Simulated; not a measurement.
# Li4Cu4O12, PBE +U: a self-consistent calculation at fixed positions

Program: an electronic-structure code (development build), plane waves with its own PAW datasets. The cell is a known structure type with other elements put in, at an estimated volume. It was generated, and needn't be a real material.

## Input

Lengths are in Å, energies in eV and positions fractional. Keys for the starting density, mixing and convergence are left out.

```yaml
crystal:
  lattice:
    - [2.55940526, 1.47767565, 4.4711107]
    - [-2.55940624, 4.43302695, 0.0]
    - [7.67821774, -1.47767565, -4.4711107]
  atoms:
    - { symbol: Li, position: [0.0, 0.75, 0.25] }
    - { symbol: Li, position: [0.5, 0.75, 0.75] }
    - { symbol: Li, position: [0.0, 0.25, 0.75] }
    - { symbol: Li, position: [0.5, 0.25, 0.25] }
    - { symbol: Cu, position: [0.0, 0.0, 0.0], spin: 1.0 }
    - { symbol: Cu, position: [0.5, 0.0, 0.5], spin: 1.0 }
    - { symbol: Cu, position: [0.0, 0.5, 0.5], spin: 1.0 }
    - { symbol: Cu, position: [0.5, 0.5, 0.0], spin: 1.0 }
    - { symbol: O, position: [0.19615, 0.25, 0.94625] }
    - { symbol: O, position: [0.69615, 0.25, 0.44625] }
    - { symbol: O, position: [0.49995, 0.6425, 0.25005] }
    - { symbol: O, position: [0.99995, 0.6425, 0.75005] }
    - { symbol: O, position: [0.3037, 0.8576, 0.0538] }
    - { symbol: O, position: [0.8037, 0.8576, 0.5538] }
    - { symbol: O, position: [0.30385, 0.75, 0.55375] }
    - { symbol: O, position: [0.80385, 0.75, 0.05375] }
    - { symbol: O, position: [5.0e-05, 0.3575, 0.24995] }
    - { symbol: O, position: [0.50005, 0.3575, 0.74995] }
    - { symbol: O, position: [0.1963, 0.1424, 0.4462] }
    - { symbol: O, position: [0.6963, 0.1424, 0.9462] }
kpoints:
  mp_grid: { grid: [4, 4, 3], shift: [0.0, 0.0, 0.5] }
magnetization:
  spin_polarized: true
scf:
  occupations: { method: gaussian, width: 0.0139 }
hamiltonian:
  pseudopotentials: { kind: paw }
  xc: pbe
  hubbard:
    projectors: all-electron-ortho-atomic
    sites:
      - { species: Cu, l: d, u_eff: 5.43 }
      - { species: O, l: p, u_eff: 5.76 }
basis:
  ecutwfc: 420
```

## Result

- Free energy: -34079.5993 eV per cell, -1703.9800 eV per atom (its zero depends on the PAW datasets)
- Energy extrapolated to zero smearing: -34079.5993 eV per cell
- Valence electrons: 160
- k-points at the start of the run: 26 (the crystal's symmetry wasn't imposed)
- Spin: collinear
- Total spin moment of the cell: about 16.0 μB

Electrons near each atom are the smooth valence density's integral over a sphere (radii in Å: Li 1.40, Cu 1.40, O 0.95). The spheres may overlap, only waves up to 11 Å⁻¹ are summed, and the values aren't ionic charges. The spin moments are the program's own, from other spheres that don't overlap.

| Atom | Electrons | Spin moment, μB |
|---|---|---|
| Li 1 | 3.14 | 0.00 |
| Li 2 | 3.14 | 0.00 |
| Li 3 | 3.14 | 0.00 |
| Li 4 | 3.14 | 0.00 |
| Cu 5 | 19.73 | 0.85 |
| Cu 6 | 19.73 | 0.85 |
| Cu 7 | 19.72 | 0.85 |
| Cu 8 | 19.72 | 0.85 |
| O 9 | 5.52 | 0.86 |
| O 10 | 5.52 | 0.86 |
| O 11 | 5.52 | 0.87 |
| O 12 | 5.52 | 0.87 |
| O 13 | 5.52 | 0.87 |
| O 14 | 5.52 | 0.87 |
| O 15 | 5.52 | 0.86 |
| O 16 | 5.52 | 0.86 |
| O 17 | 5.52 | 0.87 |
| O 18 | 5.52 | 0.87 |
| O 19 | 5.52 | 0.87 |
| O 20 | 5.52 | 0.87 |

Long-wave Fourier components of the smooth valence density, as its integral over the cell times exp(-iG·r), in electrons:

| h k l | d, Å | Re | Im |
|---|---|---|---|
| 1 0 -1 | 4.471 | 0.04 | 0.00 |
| 1 0 1 | 4.209 | 0.02 | 0.00 |
| 1 1 -1 | 3.698 | 65.5 | 0.00 |
| 1 -1 1 | 3.698 | 65.5 | 0.00 |
| 0 0 2 | 3.698 | 65.5 | 0.00 |
| 1 -1 -1 | 2.674 | 53.4 | 0.00 |
| 1 1 -3 | 2.674 | 53.4 | 0.00 |
| 2 0 0 | 2.674 | 53.4 | 0.00 |
| 0 2 -2 | 2.559 | 38.8 | 0.00 |
| 1 1 1 | 2.559 | 38.8 | 0.00 |
| 1 -1 3 | 2.559 | 38.9 | 0.00 |
| 1 0 -3 | 2.295 | -0.16 | 0.00 |
| 2 -1 0 | 2.295 | 0.17 | 0.00 |
| 2 0 -2 | 2.236 | -0.08 | 0.00 |

A later search on this cell and these settings reached a state 5.2 meV per atom lower, so the state above isn't the ground state.
